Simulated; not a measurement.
# Ca4H4Br3, r2SCAN: a self-consistent calculation at fixed positions

Program: an electronic-structure code (development build), plane waves with its own PAW datasets. The cell is a crystal's, with a point defect. It was generated, and needn't be a real material.

## Input

Lengths are in Å, energies in eV and positions fractional. Keys for the starting density, mixing and convergence are left out.

```yaml
crystal:
  lattice:
    - [7.739881, -0.210765, -0.166003]
    - [-0.105383, 3.915041, 0.01345]
    - [3.699742, -0.077803, 7.870262]
  atoms:
    - { symbol: Ca, position: [0.446844, 0.480363, 0.133982] }
    - { symbol: Ca, position: [0.938411, 0.555031, 0.144429] }
    - { symbol: Ca, position: [0.303008, 0.948995, 0.850749] }
    - { symbol: Ca, position: [0.802361, 0.997363, 0.841447] }
    - { symbol: H, position: [0.993541, 0.033065, 0.973266] }
    - { symbol: H, position: [0.500975, 0.950085, 0.00252] }
    - { symbol: H, position: [0.255977, 0.525856, 0.004449] }
    - { symbol: H, position: [0.744351, 0.43759, 0.988031] }
    - { symbol: Br, position: [0.635804, 0.476096, 0.674077] }
    - { symbol: Br, position: [0.090305, 0.972972, 0.372625] }
    - { symbol: Br, position: [0.579905, 0.978599, 0.343556] }
kpoints:
  mp_grid: { grid: [3, 5, 3], shift: [0.0, 0.5, 0.0] }
magnetization:
  spin_polarized: false
scf:
  occupations: { method: fermi_dirac, width: 0.0383 }
  lower_state_search: "off"
hamiltonian:
  pseudopotentials: { kind: paw }
  xc: r2scan
basis:
  ecutwfc: 500
```

## Result

- Free energy: -15742.1322 eV per cell, -1431.1029 eV per atom (its zero depends on the PAW datasets)
- Energy extrapolated to zero smearing: -15742.1180 eV per cell
- Valence electrons: 65
- k-points at the start of the run: 23
- Spin: not polarised

Electrons near each atom are the smooth valence density's integral over a sphere (radii in Å: Ca 1.40, H 0.66, Br 1.40). The spheres may overlap, only waves up to 11 Å⁻¹ are summed, and the values aren't ionic charges.

| Atom | Electrons |
|---|---|
| Ca 1 | 8.43 |
| Ca 2 | 8.36 |
| Ca 3 | 8.41 |
| Ca 4 | 8.44 |
| H 5 | 0.68 |
| H 6 | 0.71 |
| H 7 | 0.70 |
| H 8 | 0.70 |
| Br 9 | 6.13 |
| Br 10 | 6.08 |
| Br 11 | 6.10 |

Long-wave Fourier components of the smooth valence density, as its integral over the cell times exp(-iG·r), in electrons:

| h k l | d, Å | Re | Im |
|---|---|---|---|
| 0 0 1 | 7.948 | 14.8 | -2.95 |
| 1 0 0 | 7.068 | -4.40 | 4.68 |
| 1 0 1 | 6.835 | -3.41 | -4.29 |
| 1 0 -1 | 4.459 | 3.39 | 0.81 |
| 1 0 2 | 4.285 | 5.64 | -0.69 |
| 0 0 2 | 3.974 | -7.65 | 4.66 |
| 0 1 0 | 3.911 | 4.21 | 4.26 |
| 2 0 1 | 3.863 | -3.65 | -3.02 |
| 2 0 0 | 3.534 | 2.65 | 5.61 |
| 0 1 1 | 3.516 | -2.89 | 11.8 |
| 0 1 -1 | 3.502 | -4.63 | -8.82 |
| 1 -1 0 | 3.499 | 1.06 | -4.75 |
| 1 -1 1 | 3.463 | -1.94 | 1.17 |
| 2 0 2 | 3.418 | 5.31 | -14.9 |

This state isn't known to be the ground state.
